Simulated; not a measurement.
# Au15Eu3, PBE: a self-consistent calculation at fixed positions

Program: an electronic-structure code (development build), plane waves with its own PAW datasets. The cell is a slab in vacuum. It was generated, and needn't be a real material.

## Input

Lengths are in Å, energies in eV and positions fractional. Keys for the starting density, mixing and convergence are left out.

```yaml
crystal:
  lattice:
    - [7.175638, 0.0, 0.0]
    - [2.079076, -5.110978, 0.0]
    - [0.0, 0.0, 22.669579]
  atoms:
    - { symbol: Au, position: [0.229131, 0.868909, 0.11886] }
    - { symbol: Au, position: [0.830143, 0.089757, 0.251051] }
    - { symbol: Au, position: [0.377827, 0.311012, 0.410178] }
    - { symbol: Au, position: [0.021735, 0.422765, 0.072731] }
    - { symbol: Au, position: [0.707029, 0.565218, 0.225904] }
    - { symbol: Au, position: [0.163437, 0.910949, 0.364972] }
    - { symbol: Eu, position: [0.94058, 0.012179, 0.03795] }
    - { symbol: Eu, position: [0.436958, 0.336814, 0.169494] }
    - { symbol: Eu, position: [0.000819, 0.487466, 0.322547] }
    - { symbol: Au, position: [0.693143, 0.674646, 0.094471] }
    - { symbol: Au, position: [0.231326, 0.863712, 0.238022] }
    - { symbol: Au, position: [0.716861, 0.138838, 0.387835] }
    - { symbol: Au, position: [0.390884, 0.048188, 0.017528] }
    - { symbol: Au, position: [0.932149, 0.282827, 0.172838] }
    - { symbol: Au, position: [0.509807, 0.436973, 0.304676] }
    - { symbol: Au, position: [0.38176, 0.548659, 0.018329] }
    - { symbol: Au, position: [0.999518, 0.731741, 0.167412] }
    - { symbol: Au, position: [0.497343, 0.922594, 0.301435] }
kpoints:
  mp_grid: { grid: [3, 4, 1], shift: [0.0, 0.5, 0.0] }
magnetization:
  spin_polarized: false
scf:
  occupations: { method: fermi_dirac }
  lower_state_search: "off"
hamiltonian:
  pseudopotentials: { kind: paw }
  xc: pbe
basis:
  ecutwfc: 420
```

## Result

- Free energy: -223512.3823 eV per cell, -12417.3546 eV per atom (its zero depends on the PAW datasets)
- Energy extrapolated to zero smearing: -223510.9198 eV per cell
- Valence electrons: 336
- k-points at the start of the run: 6
- Spin: not polarised

Electrons near each atom are the smooth valence density's integral over a sphere (radii in Å: Au 1.40, Eu 1.40). The spheres may overlap, only waves up to 11 Å⁻¹ are summed, and the values aren't ionic charges.

| Atom | Electrons |
|---|---|
| Au 1 | 18.21 |
| Au 2 | 18.27 |
| Au 3 | 17.94 |
| Au 4 | 18.25 |
| Au 5 | 18.63 |
| Au 6 | 17.73 |
| Eu 7 | 14.84 |
| Eu 8 | 14.71 |
| Eu 9 | 14.66 |
| Au 10 | 18.04 |
| Au 11 | 18.07 |
| Au 12 | 18.00 |
| Au 13 | 17.75 |
| Au 14 | 18.75 |
| Au 15 | 18.09 |
| Au 16 | 17.75 |
| Au 17 | 18.28 |
| Au 18 | 17.99 |

Long-wave Fourier components of the smooth valence density, as the integral over the cell of the density times exp(-iG·r), in electrons:

| h k l | d, Å | Re | Im |
|---|---|---|---|
| 0 0 1 | 22.670 | 67.9 | -231 |
| 0 0 2 | 11.335 | -42.7 | -29.7 |
| 0 0 3 | 7.556 | 42.1 | -36.4 |
| 1 0 0 | 6.647 | -0.84 | -13.7 |
| 1 0 1 | 6.378 | 24.6 | -17.0 |
| 1 0 -1 | 6.378 | 14.7 | -2.84 |
| 1 0 2 | 5.734 | -4.83 | -68.6 |
| 1 0 -2 | 5.734 | -14.9 | 10.7 |
| 0 0 4 | 5.667 | -6.52 | -31.3 |
| 0 1 0 | 5.111 | 3.85 | -2.11 |
| 1 1 0 | 5.081 | 34.0 | -8.52 |
| 1 0 3 | 4.991 | -58.1 | -27.9 |
| 1 0 -3 | 4.991 | -14.5 | -8.14 |
| 0 1 1 | 4.986 | -7.58 | 25.5 |

This state isn't known to be the ground state. Spin polarisation was switched off, and a magnetic state may lie much lower.
